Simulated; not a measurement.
# Ag2O2KEr, PBE +U with spin-orbit coupling: a self-consistent calculation at fixed positions

Program: an electronic-structure code (development build), plane waves with its own PAW datasets. The cell is a known structure type with other elements put in, at an estimated volume. It was generated, and needn't be a real material.

## Input

Lengths are in Å, energies in eV and positions fractional. Keys for the starting density, mixing and convergence are left out.

```yaml
crystal:
  lattice:
    - [1.380845, -4.218452, 0.0]
    - [5.753237, 4.218452, 0.0]
    - [0.0, -2.335223, 3.77476]
  atoms:
    - { symbol: Ag, position: [0.356, 0.068, 0.356] }
    - { symbol: Ag, position: [0.644, 0.932, 0.644] }
    - { symbol: O, position: [0.102, 0.306, 0.102] }
    - { symbol: O, position: [0.898, 0.694, 0.898] }
    - { symbol: K, position: [0.5, 0.5, 0.5] }
    - { symbol: Er, position: [0.0, 0.0, 0.0], spin: 3, spin_axis: [0.0, -0.5261, 0.85042] }
kpoints:
  mp_grid: { grid: [5, 3, 5], shift: [0.0, 0.0, 0.0] }
magnetization:
  noncollinear: true
  spin_orbit: true
scf:
  occupations: { method: gaussian, width: 0.1992 }
hamiltonian:
  pseudopotentials: { kind: paw_fr }
  xc: pbe
  hubbard:
    sites: [{ species: Er, l: f, u_eff: 2.92 }]
    projectors: all-electron-ortho-atomic
basis:
  ecutwfc: 420
```

## Result

- Free energy: -29956.2911 eV per cell, -4992.7152 eV per atom (its zero depends on the PAW datasets)
- Energy extrapolated to zero smearing: -29956.2821 eV per cell
- Valence electrons: 81
- k-points at the start of the run: 38
- Spin: spinor wavefunctions
- Total spin moment of the cell: about (0.1, -1.5, 2.2) μB

Electrons near each atom are the smooth valence density's integral over a sphere (radii in Å: Ag 1.40, O 0.95, K 1.40, Er 1.40). The spheres may overlap, only waves up to 11 Å⁻¹ are summed, and the values aren't ionic charges. The spin moments are the program's own, under a smooth weight round each atom that overlaps its neighbours', so an atom can show some of a neighbour's spin and they needn't add up to the total.

| Atom | Electrons | Spin moment (x, y, z), μB |
|---|---|---|
| Ag 1 | 18.30 | 0.00, -0.01, 0.01 |
| Ag 2 | 18.30 | 0.00, -0.01, 0.01 |
| O 3 | 5.51 | 0.00, -0.07, 0.10 |
| O 4 | 5.51 | 0.00, -0.07, 0.10 |
| K 5 | 7.88 | 0.00, 0.00, 0.00 |
| Er 6 | 20.72 | 0.07, -1.39, 2.02 |

Eigenvalues of the Hubbard occupation matrices (spin and orbital together):

- Er 6 4f: 0.01 0.01 0.20 0.98 0.98 0.99 0.99 0.99 1.00 1.00 1.00 1.00 1.00 1.00

Long-wave Fourier components of the smooth valence density, as its integral over the cell times exp(-iG·r), in electrons:

| h k l | d, Å | Re | Im |
|---|---|---|---|
| 0 1 0 | 6.658 | 39.4 | 0.00 |
| 0 0 1 | 3.775 | 0.81 | 0.00 |
| 1 0 0 | 3.775 | 0.81 | 0.00 |
| 1 -1 1 | 3.775 | 0.81 | 0.00 |
| 0 1 -1 | 3.587 | 18.0 | 0.00 |
| 1 0 1 | 3.587 | 18.0 | 0.00 |
| 1 -1 0 | 3.587 | 18.0 | 0.00 |
| 0 2 0 | 3.329 | 31.5 | 0.00 |
| 1 1 0 | 3.046 | -10.5 | 0.00 |
| 0 1 1 | 3.046 | -10.5 | 0.00 |
| 1 -2 1 | 3.046 | -10.5 | 0.00 |
| 0 2 -1 | 2.770 | 4.89 | 0.00 |
| 1 1 1 | 2.770 | 4.89 | 0.00 |
| 1 -2 0 | 2.770 | 4.89 | 0.00 |

This state isn't known to be the ground state. An open f shell has many self-consistent states, and a run often ends in a higher one.
